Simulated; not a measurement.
# Cu4Ga4, PBE: a self-consistent calculation at fixed positions

Program: an electronic-structure code (development build), plane waves with its own PAW datasets. The cell is a known structure type with other elements put in, at an estimated volume. It was generated, and needn't be a real material.

## Input

Lengths are in Å, energies in eV and positions fractional. Keys for the starting density, mixing and convergence are left out.

```yaml
crystal:
  lattice:
    - [1.65114, 2.859855, 0.0]
    - [-1.65114, 2.859855, 0.0]
    - [0.0, 0.0, 14.044612]
  atoms:
    - { symbol: Cu, position: [0.6667, 0.6666, 0.15] }
    - { symbol: Cu, position: [0.6666, 0.6667, 0.85] }
    - { symbol: Ga, position: [0.3333, 0.3334, 0.425] }
    - { symbol: Ga, position: [0.3334, 0.3333, 0.575] }
    - { symbol: Ga, position: [0.0, 0.0, 0.075] }
    - { symbol: Ga, position: [0.0, 0.0, 0.925] }
    - { symbol: Cu, position: [0.0, 0.0, 0.35] }
    - { symbol: Cu, position: [0.0, 0.0, 0.65] }
kpoints:
  mp_grid: { grid: [6, 6, 2], shift: [0.0, 0.0, 0.0] }
magnetization:
  spin_polarized: false
scf:
  occupations: { method: fermi_dirac, width: 0.0646 }
  lower_state_search: "off"
hamiltonian:
  pseudopotentials: { kind: paw }
  xc: pbe
basis:
  ecutwfc: 420
```

## Result

- Free energy: -41625.3813 eV per cell, -5203.1727 eV per atom (its zero depends on the PAW datasets)
- Energy extrapolated to zero smearing: -41625.3511 eV per cell
- Valence electrons: 128
- k-points at the start of the run: 26
- Spin: not polarised

Electrons near each atom are the smooth valence density's integral over a sphere (radii in Å: Cu 1.40, Ga 1.40). The spheres may overlap, only waves up to 11 Å⁻¹ are summed, and the values aren't ionic charges.

| Atom | Electrons |
|---|---|
| Cu 1 | 18.78 |
| Cu 2 | 18.78 |
| Ga 3 | 12.77 |
| Ga 4 | 12.77 |
| Ga 5 | 12.76 |
| Ga 6 | 12.76 |
| Cu 7 | 18.77 |
| Cu 8 | 18.77 |

Long-wave Fourier components of the smooth valence density, as its integral over the cell times exp(-iG·r), in electrons:

| h k l | d, Å | Re | Im |
|---|---|---|---|
| 0 0 2 | 7.022 | 6.01 | 0.00 |
| 0 0 4 | 3.511 | -62.5 | 0.00 |
| 0 1 0 | 2.860 | 23.1 | 9.25 |
| 1 0 0 | 2.860 | 23.1 | 9.25 |
| 1 1 0 | 2.860 | 23.1 | -9.25 |
| 0 1 1 | 2.802 | -1.49 | 27.9 |
| 0 1 -1 | 2.802 | -1.48 | 27.9 |
| 1 0 1 | 2.802 | -1.48 | 27.9 |
| 1 0 -1 | 2.802 | -1.49 | 27.9 |
| 1 1 1 | 2.802 | -1.49 | -27.9 |
| 1 1 -1 | 2.802 | -1.49 | -27.9 |
| 0 1 2 | 2.649 | 0.82 | -15.8 |
| 0 1 -2 | 2.649 | 0.84 | -15.8 |
| 1 0 2 | 2.649 | 0.84 | -15.8 |

This state isn't known to be the ground state.
